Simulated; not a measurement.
# PrSi2Fe2, PBE: a self-consistent calculation at fixed positions

Program: an electronic-structure code (development build), plane waves with its own PAW datasets. The cell is strained, with displaced atoms. It was generated, and needn't be a real material.

## Input

Lengths are in Å, energies in eV and positions fractional. Keys for the starting density, mixing and convergence are left out.

```yaml
crystal:
  lattice:
    - [-0.006679, 4.110225, 0.008417]
    - [4.111063, -0.006679, 0.004847]
    - [2.046149, 2.04128, -5.101766]
  atoms:
    - { symbol: Pr, position: [0.977156, 0.997514, 0.986253] }
    - { symbol: Si, position: [0.341634, 0.347454, 0.306946] }
    - { symbol: Si, position: [0.676088, 0.624754, 0.721773] }
    - { symbol: Fe, position: [0.709894, 0.276159, 0.495839] }
    - { symbol: Fe, position: [0.297493, 0.79348, 0.465333] }
kpoints:
  mp_grid: { grid: [5, 5, 4], shift: [0.5, 0.5, 0.0] }
magnetization:
  spin_polarized: false
scf:
  occupations: { method: fermi_dirac }
  lower_state_search: "off"
hamiltonian:
  pseudopotentials: { kind: paw }
  xc: pbe
basis:
  ecutwfc: 420
```

## Result

- Free energy: -17168.8458 eV per cell, -3433.7692 eV per atom (its zero depends on the PAW datasets)
- Energy extrapolated to zero smearing: -17168.6141 eV per cell
- Valence electrons: 53
- k-points at the start of the run: 51
- Spin: not polarised

Electrons near each atom are the smooth valence density's integral over a sphere (radii in Å: Pr 1.40, Si 1.40, Fe 1.40). The spheres may overlap, only waves up to 11 Å⁻¹ are summed, and the values aren't ionic charges.

| Atom | Electrons |
|---|---|
| Pr 1 | 10.36 |
| Si 2 | 3.94 |
| Si 3 | 3.54 |
| Fe 4 | 16.07 |
| Fe 5 | 16.06 |

Long-wave Fourier components of the smooth valence density, as its integral over the cell times exp(-iG·r), in electrons:

| h k l | d, Å | Re | Im |
|---|---|---|---|
| 0 0 1 | 5.108 | -20.0 | -2.51 |
| 1 0 0 | 3.819 | -1.52 | 1.36 |
| 0 1 0 | 3.817 | 6.48 | -0.41 |
| 0 1 1 | 3.811 | 6.41 | 0.67 |
| 1 0 1 | 3.808 | 9.27 | 2.58 |
| 1 -1 0 | 2.911 | -14.4 | -3.98 |
| 1 1 1 | 2.902 | -14.7 | 3.81 |
| 1 0 -1 | 2.628 | 13.4 | -0.79 |
| 0 1 -1 | 2.626 | 2.72 | 1.01 |
| 0 1 2 | 2.619 | 2.77 | 0.66 |
| 1 0 2 | 2.617 | 3.64 | 0.70 |
| 0 0 2 | 2.554 | 22.7 | 5.85 |
| 1 -1 -1 | 2.531 | 23.1 | 1.70 |
| 1 1 0 | 2.528 | 22.5 | -4.01 |

This state isn't known to be the ground state.
